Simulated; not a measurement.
# Sb2Bi6, a composed functional: a self-consistent calculation at fixed positions

Program: an electronic-structure code (development build), plane waves with its own PAW datasets. The cell is a known structure type with other elements put in, at an estimated volume. It was generated, and needn't be a real material.

## Input

Lengths are in Å, energies in eV and positions fractional. Keys for the starting density, mixing and convergence are left out.

```yaml
crystal:
  lattice:
    - [3.509488, 6.078611, 0.0]
    - [-3.509488, 6.078611, 0.0]
    - [0.0, -4.052407, 6.537284]
  atoms:
    - { symbol: Sb, position: [0.182, 0.182, 0.546] }
    - { symbol: Sb, position: [0.818, 0.818, 0.454] }
    - { symbol: Bi, position: [0.422, 0.0785, 0.2415] }
    - { symbol: Bi, position: [0.741, 0.422, 0.2415] }
    - { symbol: Bi, position: [0.0785, 0.741, 0.2415] }
    - { symbol: Bi, position: [0.578, 0.9215, 0.7585] }
    - { symbol: Bi, position: [0.259, 0.578, 0.7585] }
    - { symbol: Bi, position: [0.9215, 0.259, 0.7585] }
kpoints:
  mp_grid: { grid: [2, 2, 2], shift: [0, 0, 0] }
magnetization:
  spin_polarized: false
scf:
  occupations: { method: fermi_dirac }
hamiltonian:
  pseudopotentials: { kind: paw }
  xc:
    exchange: pbe
    correlation: pbe
    exx: { coeff: 0.372, omega: 0.257 }
basis:
  ecutwfc: 420
```

## Result

The hybrid ran on the mesh above. Its free energy and density were then corrected to a 3×3×3 mesh, by adding the change that a PBE run showed between the two meshes.

- Free energy: -87388.8874 eV per cell, -10923.6109 eV per atom (its zero depends on the PAW datasets)
- Valence electrons: 120
- k-points at the start of the run: 4
- Spin: not polarised

Electrons near each atom are the smooth valence density's integral over a sphere (radii in Å: Sb 1.40, Bi 1.40). The spheres may overlap, only waves up to 11 Å⁻¹ are summed, and the values aren't ionic charges.

| Atom | Electrons |
|---|---|
| Sb 1 | 13.35 |
| Sb 2 | 13.35 |
| Bi 3 | 12.76 |
| Bi 4 | 12.76 |
| Bi 5 | 12.76 |
| Bi 6 | 12.76 |
| Bi 7 | 12.76 |
| Bi 8 | 12.76 |

Long-wave Fourier components of the smooth valence density, as its integral over the cell times exp(-iG·r), in electrons:

| h k l | d, Å | Re | Im |
|---|---|---|---|
| 0 0 1 | 6.537 | -21.0 | 0.00 |
| 1 0 0 | 5.806 | 9.02 | 0.00 |
| 1 1 -1 | 5.806 | 9.02 | 0.00 |
| 0 1 0 | 5.806 | 9.02 | 0.00 |
| 0 1 -1 | 5.167 | -17.3 | 0.00 |
| 1 0 -1 | 5.167 | -17.3 | 0.00 |
| 1 1 0 | 5.167 | -17.3 | 0.00 |
| 0 1 1 | 3.816 | -1.84 | 0.00 |
| 1 0 1 | 3.816 | -1.84 | 0.00 |
| 1 1 -2 | 3.816 | -1.84 | 0.00 |
| 1 -1 0 | 3.510 | -7.35 | 0.00 |
| 1 2 -1 | 3.510 | -7.35 | 0.00 |
| 2 1 -1 | 3.510 | -7.35 | 0.00 |
| 1 0 -2 | 3.296 | 17.0 | 0.00 |

This state isn't known to be the ground state.
